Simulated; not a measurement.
# Ce4B4Ni4, PBE +U: a self-consistent calculation at fixed positions

Program: an electronic-structure code (development build), plane waves with its own PAW datasets. The cell is a known structure type with other elements put in, at an estimated volume. It was generated, and needn't be a real material.

## Input

Lengths are in Å, energies in eV and positions fractional. Keys for the starting density, mixing and convergence are left out.

```yaml
crystal:
  lattice:
    - [3.8132134, 0.0, 6.36574607]
    - [0.0, 3.8132134, 0.0]
    - [3.8132134, 0.0, -6.36574607]
  atoms:
    - { symbol: Ce, position: [0.4645, 0.25, 0.7855], spin: 1.0 }
    - { symbol: Ce, position: [0.9645, 0.25, 0.2855], spin: -1.0 }
    - { symbol: Ce, position: [0.0355, 0.75, 0.7145], spin: 1.0 }
    - { symbol: Ce, position: [0.5355, 0.75, 0.2145], spin: -1.0 }
    - { symbol: B, position: [0.2125, 0.25, 0.0375] }
    - { symbol: B, position: [0.7125, 0.25, 0.5375] }
    - { symbol: B, position: [0.2875, 0.75, 0.4625] }
    - { symbol: B, position: [0.7875, 0.75, 0.9625] }
    - { symbol: Ni, position: [0.375, 0.25, 0.375], spin: 2.0 }
    - { symbol: Ni, position: [0.875, 0.25, 0.875], spin: -2.0 }
    - { symbol: Ni, position: [0.125, 0.75, 0.125], spin: 2.0 }
    - { symbol: Ni, position: [0.625, 0.75, 0.625], spin: -2.0 }
kpoints:
  mp_grid: { grid: [3, 5, 3], shift: [0.5, 0.5, 0.5] }
magnetization:
  spin_polarized: true
scf:
  occupations: { method: fermi_dirac }
hamiltonian:
  pseudopotentials: { kind: paw }
  xc: pbe
  hubbard:
    projectors: all-electron-ortho-atomic
    sites:
      - { species: Ce, l: f, u_eff: 7.14 }
      - { species: Ni, l: d, u_eff: 2.85 }
basis:
  ecutwfc: 420
```

## Result

- Free energy: -50277.4170 eV per cell, -4189.7848 eV per atom (its zero depends on the PAW datasets)
- Energy extrapolated to zero smearing: -50277.2997 eV per cell
- Valence electrons: 132
- k-points at the start of the run: 15
- Spin: collinear
- Total spin moment of the cell: about 0.0 μB

Electrons near each atom are the smooth valence density's integral over a sphere (radii in Å: Ce 1.40, B 1.15, Ni 1.38). The spheres may overlap, only waves up to 11 Å⁻¹ are summed, and the values aren't ionic charges. The spin moments are the program's own, from other spheres that don't overlap.

| Atom | Electrons | Spin moment, μB |
|---|---|---|
| Ce 1 | 9.50 | 0.97 |
| Ce 2 | 9.50 | -0.97 |
| Ce 3 | 9.50 | 0.97 |
| Ce 4 | 9.50 | -0.97 |
| B 5 | 2.69 | 0.00 |
| B 6 | 2.69 | 0.00 |
| B 7 | 2.69 | 0.00 |
| B 8 | 2.69 | 0.00 |
| Ni 9 | 18.13 | 0.01 |
| Ni 10 | 18.13 | -0.01 |
| Ni 11 | 18.13 | 0.01 |
| Ni 12 | 18.13 | -0.01 |

Long-wave Fourier components of the smooth valence density, as its integral over the cell times exp(-iG·r), in electrons:

| h k l | d, Å | Re | Im |
|---|---|---|---|
| 1 0 -1 | 6.366 | 55.7 | 0.00 |
| 2 0 0 | 3.271 | 13.4 | 0.00 |
| 0 0 2 | 3.271 | -13.4 | 0.00 |
| 1 1 -1 | 3.271 | 13.4 | 0.00 |
| 1 -1 -1 | 3.271 | -13.4 | 0.00 |
| 2 0 -2 | 3.183 | 39.3 | 0.00 |
| 1 1 1 | 2.696 | 32.2 | 0.00 |
| 1 -1 1 | 2.696 | -32.2 | 0.00 |
| 0 1 2 | 2.483 | 53.0 | 0.00 |
| 0 1 -2 | 2.483 | -53.0 | 0.00 |
| 2 1 0 | 2.483 | 53.0 | 0.00 |
| 2 -1 0 | 2.483 | -53.0 | 0.00 |
| 1 0 -3 | 2.443 | 12.0 | 0.00 |
| 2 1 -2 | 2.443 | -12.0 | 0.00 |

This state isn't known to be the ground state. An open f shell has many self-consistent states, and a run often ends in a higher one.
